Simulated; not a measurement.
# Nb2P2S2, PBE: a self-consistent calculation at fixed positions

Program: an electronic-structure code (development build), plane waves with its own PAW datasets. The cell is strained, with displaced atoms. It was generated, and needn't be a real material.

## Input

Lengths are in Å, energies in eV and positions fractional. Keys for the starting density, mixing and convergence are left out.

```yaml
crystal:
  lattice:
    - [-0.046512, 0.227984, 4.806012]
    - [3.496038, 0.124811, -0.033843]
    - [1.986917, 5.905756, -2.133318]
  atoms:
    - { symbol: Nb, position: [0.573462, 0.852659, 0.258658] }
    - { symbol: Nb, position: [0.412762, 0.119981, 0.749318] }
    - { symbol: P, position: [0.232885, 0.576331, 0.05723] }
    - { symbol: P, position: [0.81694, 0.526714, 0.015211] }
    - { symbol: S, position: [0.296411, 0.834797, 0.450915] }
    - { symbol: S, position: [0.768173, 0.175364, 0.593581] }
kpoints:
  mp_grid: { grid: [4, 6, 3], shift: [0.5, 0.0, 0.0] }
magnetization:
  spin_polarized: false
scf:
  occupations: { method: fermi_dirac }
  lower_state_search: "off"
hamiltonian:
  pseudopotentials: { kind: paw }
  xc: pbe
basis:
  ecutwfc: 420
```

## Result

- Free energy: -12420.8546 eV per cell, -2070.1424 eV per atom (its zero depends on the PAW datasets)
- Energy extrapolated to zero smearing: -12420.8061 eV per cell
- Valence electrons: 48
- k-points at the start of the run: 36
- Spin: not polarised

Electrons near each atom are the smooth valence density's integral over a sphere (radii in Å: Nb 1.40, P 1.39, S 1.32). The spheres may overlap, only waves up to 11 Å⁻¹ are summed, and the values aren't ionic charges.

| Atom | Electrons |
|---|---|
| Nb 1 | 11.88 |
| Nb 2 | 11.55 |
| P 3 | 5.27 |
| P 4 | 4.94 |
| S 5 | 5.88 |
| S 6 | 5.59 |

Long-wave Fourier components of the smooth valence density, as its integral over the cell times exp(-iG·r), in electrons:

| h k l | d, Å | Re | Im |
|---|---|---|---|
| 0 0 1 | 5.925 | -1.85 | -0.52 |
| 1 0 0 | 4.596 | -15.8 | -0.82 |
| 1 0 -1 | 4.298 | -1.92 | -0.70 |
| 0 1 1 | 3.415 | 7.16 | 3.02 |
| 0 1 0 | 3.282 | 8.83 | 2.25 |
| 1 0 1 | 3.203 | 5.78 | 0.65 |
| 0 0 2 | 2.963 | -7.17 | -1.74 |
| 1 0 -2 | 2.912 | 9.19 | 1.22 |
| 1 -1 -1 | 2.853 | -9.13 | -0.53 |
| 1 1 0 | 2.787 | -8.14 | -2.37 |
| 0 1 2 | 2.715 | -11.9 | 1.95 |
| 1 1 1 | 2.642 | -7.31 | 1.03 |
| 1 -1 -2 | 2.573 | -1.32 | -1.23 |
| 1 -1 0 | 2.568 | -7.18 | 0.61 |

This state isn't known to be the ground state.
